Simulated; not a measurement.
# YTaBa2O6, PBE: a self-consistent calculation at fixed positions

Program: an electronic-structure code (development build), plane waves with its own PAW datasets. The cell is strained, with displaced atoms. It was generated, and needn't be a real material.

## Input

Lengths are in Å, energies in eV and positions fractional. Keys for the starting density, mixing and convergence are left out.

```yaml
crystal:
  lattice:
    - [0.004742, 4.237396, 4.169497]
    - [4.247075, -0.043458, 4.217698]
    - [4.21514, 4.253661, -0.011523]
  atoms:
    - { symbol: "Y", position: [0.013098, 0.992532, 0.001946] }
    - { symbol: Ta, position: [0.501121, 0.501759, 0.496329] }
    - { symbol: Ba, position: [0.246631, 0.245107, 0.251937] }
    - { symbol: Ba, position: [0.758136, 0.74602, 0.75649] }
    - { symbol: O, position: [0.735463, 0.264323, 0.254898] }
    - { symbol: O, position: [0.260583, 0.743058, 0.268229] }
    - { symbol: O, position: [0.257083, 0.729206, 0.73611] }
    - { symbol: O, position: [0.741988, 0.25653, 0.74258] }
    - { symbol: O, position: [0.253328, 0.250785, 0.753922] }
    - { symbol: O, position: [0.731057, 0.736373, 0.266404] }
kpoints:
  mp_grid: { grid: [4, 4, 4], shift: [0.5, 0.5, 0.5] }
magnetization:
  spin_polarized: false
scf:
  occupations: { method: fermi_dirac }
  lower_state_search: "off"
hamiltonian:
  pseudopotentials: { kind: paw }
  xc: pbe
basis:
  ecutwfc: 420
```

## Result

- Free energy: -29101.2954 eV per cell, -2910.1295 eV per atom (its zero depends on the PAW datasets)
- Energy extrapolated to zero smearing: -29101.2954 eV per cell
- Valence electrons: 80
- k-points at the start of the run: 32
- Spin: not polarised

Electrons near each atom are the smooth valence density's integral over a sphere (radii in Å: Y 1.40, Ta 1.40, Ba 1.40, O 0.95). The spheres may overlap, only waves up to 11 Å⁻¹ are summed, and the values aren't ionic charges.

| Atom | Electrons |
|---|---|
| Y 1 | 9.27 |
| Ta 2 | 11.75 |
| Ba 3 | 7.36 |
| Ba 4 | 7.36 |
| O 5 | 5.72 |
| O 6 | 5.74 |
| O 7 | 5.74 |
| O 8 | 5.69 |
| O 9 | 5.73 |
| O 10 | 5.74 |

Long-wave Fourier components of the smooth valence density, as the integral over the cell of the density times exp(-iG·r), in electrons:

| h k l | d, Å | Re | Im |
|---|---|---|---|
| 0 1 0 | 4.934 | -3.76 | 0.37 |
| 0 0 1 | 4.884 | -3.37 | -0.24 |
| 1 1 1 | 4.867 | -5.29 | -0.47 |
| 1 0 0 | 4.859 | -3.32 | -0.62 |
| 1 0 1 | 4.267 | 15.6 | 0.77 |
| 0 1 1 | 4.229 | 15.6 | -0.78 |
| 1 1 0 | 4.199 | 15.5 | -1.12 |
| 0 1 -1 | 3.014 | 9.65 | -0.89 |
| 1 -1 0 | 3.013 | 9.67 | -0.83 |
| 1 1 2 | 2.994 | 9.70 | -1.00 |
| 1 2 1 | 2.993 | 9.70 | -1.74 |
| 2 1 1 | 2.972 | 9.39 | -0.26 |
| 1 0 -1 | 2.967 | 9.39 | -1.23 |
| 1 -1 1 | 2.584 | -0.32 | -0.89 |

This state isn't known to be the ground state.
